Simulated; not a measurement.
# Ni8W2, a composed functional: a self-consistent calculation at fixed positions

Program: an electronic-structure code (development build), plane waves with its own PAW datasets. The cell is a slab in vacuum. It was generated, and needn't be a real material.

## Input

Lengths are in Å, energies in eV and positions fractional. Keys for the starting density, mixing and convergence are left out.

```yaml
crystal:
  lattice:
    - [4.442255, 0.0, 0.0]
    - [-1.401648, 3.269372, 0.0]
    - [0.0, 0.0, 20.363001]
  atoms:
    - { symbol: Ni, position: [0.607257, 0.563111, 0.060155], spin: 2.0 }
    - { symbol: Ni, position: [0.565307, 0.047265, 0.259106], spin: 2.0 }
    - { symbol: Ni, position: [0.773539, 0.617486, 0.178386], spin: 2.0 }
    - { symbol: Ni, position: [0.75905, 0.136335, 0.37549], spin: 2.0 }
    - { symbol: Ni, position: [0.394399, 0.961122, 0.138401], spin: 2.0 }
    - { symbol: Ni, position: [0.388074, 0.448754, 0.336488], spin: 2.0 }
    - { symbol: Ni, position: [0.202964, 0.856212, 0.016783], spin: 2.0 }
    - { symbol: Ni, position: [0.201827, 0.35676, 0.214397], spin: 2.0 }
    - { symbol: W, position: [0.998829, 0.272547, 0.098885], spin: 1.0 }
    - { symbol: W, position: [0.975161, 0.744479, 0.298752], spin: 1.0 }
kpoints:
  mp_grid: { grid: [5, 6, 1], shift: [0.0, 0.0, 0.0] }
magnetization:
  spin_polarized: true
scf:
  occupations: { method: fermi_dirac, width: 0.0273 }
hamiltonian:
  pseudopotentials: { kind: paw }
  xc: { exchange: r2scan, correlation: pbesol }
basis:
  ecutwfc: 500
```

## Result

- Free energy: -67611.8705 eV per cell, -6761.1870 eV per atom (its zero depends on the PAW datasets)
- Energy extrapolated to zero smearing: -67611.8604 eV per cell
- Valence electrons: 172
- k-points at the start of the run: 16
- Spin: collinear
- Total spin moment of the cell: about 3.0 μB

Electrons near each atom are the smooth valence density's integral over a sphere (radii in Å: Ni 1.38, W 1.40). The spheres may overlap, only waves up to 11 Å⁻¹ are summed, and the values aren't ionic charges. The spin moments are the program's own, from other spheres that don't overlap.

| Atom | Electrons | Spin moment, μB |
|---|---|---|
| Ni 1 | 17.88 | 0.00 |
| Ni 2 | 18.07 | 0.33 |
| Ni 3 | 18.06 | 0.15 |
| Ni 4 | 17.53 | 0.72 |
| Ni 5 | 18.09 | 0.28 |
| Ni 6 | 17.90 | -0.02 |
| Ni 7 | 17.40 | 0.87 |
| Ni 8 | 18.04 | 0.20 |
| W 9 | 12.56 | 0.11 |
| W 10 | 12.52 | 0.13 |

Long-wave Fourier components of the smooth valence density, as the integral over the cell of the density times exp(-iG·r), in electrons:

| h k l | d, Å | Re | Im |
|---|---|---|---|
| 0 0 1 | 20.363 | 41.8 | -123 |
| 0 0 2 | 10.181 | -31.7 | -24.1 |
| 0 0 3 | 6.788 | 19.4 | -12.9 |
| 0 0 4 | 5.091 | -7.71 | -22.9 |
| 1 0 0 | 4.083 | -18.5 | -0.92 |
| 0 0 5 | 4.073 | 9.67 | 4.19 |
| 1 0 1 | 4.003 | 2.57 | 0.91 |
| 1 0 -1 | 4.003 | -5.24 | -30.0 |
| 1 0 2 | 3.789 | -1.17 | -3.61 |
| 1 0 -2 | 3.789 | 14.9 | -5.20 |
| 1 0 3 | 3.499 | 5.92 | -1.57 |
| 1 0 -3 | 3.499 | -14.5 | -6.60 |
| 0 0 6 | 3.394 | 14.9 | -25.9 |
| 0 1 0 | 3.269 | -2.05 | -0.81 |

This state isn't known to be the ground state.
